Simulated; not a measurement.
# MnGa6Gd2, PBE: a self-consistent calculation at fixed positions

Program: an electronic-structure code (development build), plane waves with its own PAW datasets. The cell is disordered. It was generated, and needn't be a real material.

## Input

Lengths are in Å, energies in eV and positions fractional. Keys for the starting density, mixing and convergence are left out.

```yaml
crystal:
  lattice:
    - [4.919982, -0.168113, -0.029896]
    - [0.825543, 6.235351, -0.841113]
    - [0.446452, 0.038504, 5.548422]
  atoms:
    - { symbol: Mn, position: [0.086759, 0.493266, 0.631342] }
    - { symbol: Ga, position: [0.292954, 0.325356, 0.962959] }
    - { symbol: Ga, position: [0.243767, 0.729869, 0.962976] }
    - { symbol: Ga, position: [0.428587, 0.275611, 0.349959] }
    - { symbol: Ga, position: [0.892202, 0.199463, 0.389673] }
    - { symbol: Ga, position: [0.591899, 0.539384, 0.631012] }
    - { symbol: Ga, position: [0.552682, 0.992074, 0.027538] }
    - { symbol: Gd, position: [0.75496, 0.556575, 0.115915] }
    - { symbol: Gd, position: [0.284856, 0.880777, 0.476005] }
kpoints:
  mp_grid: { grid: [4, 3, 3], shift: [0.5, 0.0, 0.0] }
magnetization:
  spin_polarized: false
scf:
  occupations: { method: fermi_dirac }
  lower_state_search: "off"
hamiltonian:
  pseudopotentials: { kind: paw }
  xc: pbe
basis:
  ecutwfc: 420
```

## Result

- Free energy: -45245.8873 eV per cell, -5027.3208 eV per atom (its zero depends on the PAW datasets)
- Energy extrapolated to zero smearing: -45245.0669 eV per cell
- Valence electrons: 129
- k-points at the start of the run: 18
- Spin: not polarised

Electrons near each atom are the smooth valence density's integral over a sphere (radii in Å: Mn 1.40, Ga 1.40, Gd 1.40). The spheres may overlap, only waves up to 11 Å⁻¹ are summed, and the values aren't ionic charges.

| Atom | Electrons |
|---|---|
| Mn 1 | 14.77 |
| Ga 2 | 12.33 |
| Ga 3 | 12.42 |
| Ga 4 | 12.66 |
| Ga 5 | 12.26 |
| Ga 6 | 12.49 |
| Ga 7 | 12.22 |
| Gd 8 | 16.04 |
| Gd 9 | 16.00 |

Long-wave Fourier components of the smooth valence density, as its integral over the cell times exp(-iG·r), in electrons:

| h k l | d, Å | Re | Im |
|---|---|---|---|
| 0 1 0 | 6.268 | -21.6 | -2.71 |
| 0 0 1 | 5.509 | -2.40 | -7.24 |
| 1 0 0 | 4.881 | -15.2 | -16.3 |
| 0 1 -1 | 4.416 | 11.4 | 22.7 |
| 1 1 0 | 4.067 | -3.51 | -9.13 |
| 0 1 1 | 3.906 | -12.3 | -5.07 |
| 1 0 1 | 3.820 | 2.04 | 8.29 |
| 1 -1 0 | 3.666 | -13.6 | -7.53 |
| 1 0 -1 | 3.507 | -22.1 | -1.94 |
| 1 1 -1 | 3.285 | -13.4 | 13.3 |
| 1 -1 1 | 3.265 | -8.57 | -1.74 |
| 1 1 1 | 3.260 | -22.4 | 10.8 |
| 0 2 0 | 3.134 | 6.45 | 3.75 |
| 0 2 -1 | 2.881 | 0.98 | -19.0 |

This state isn't known to be the ground state.
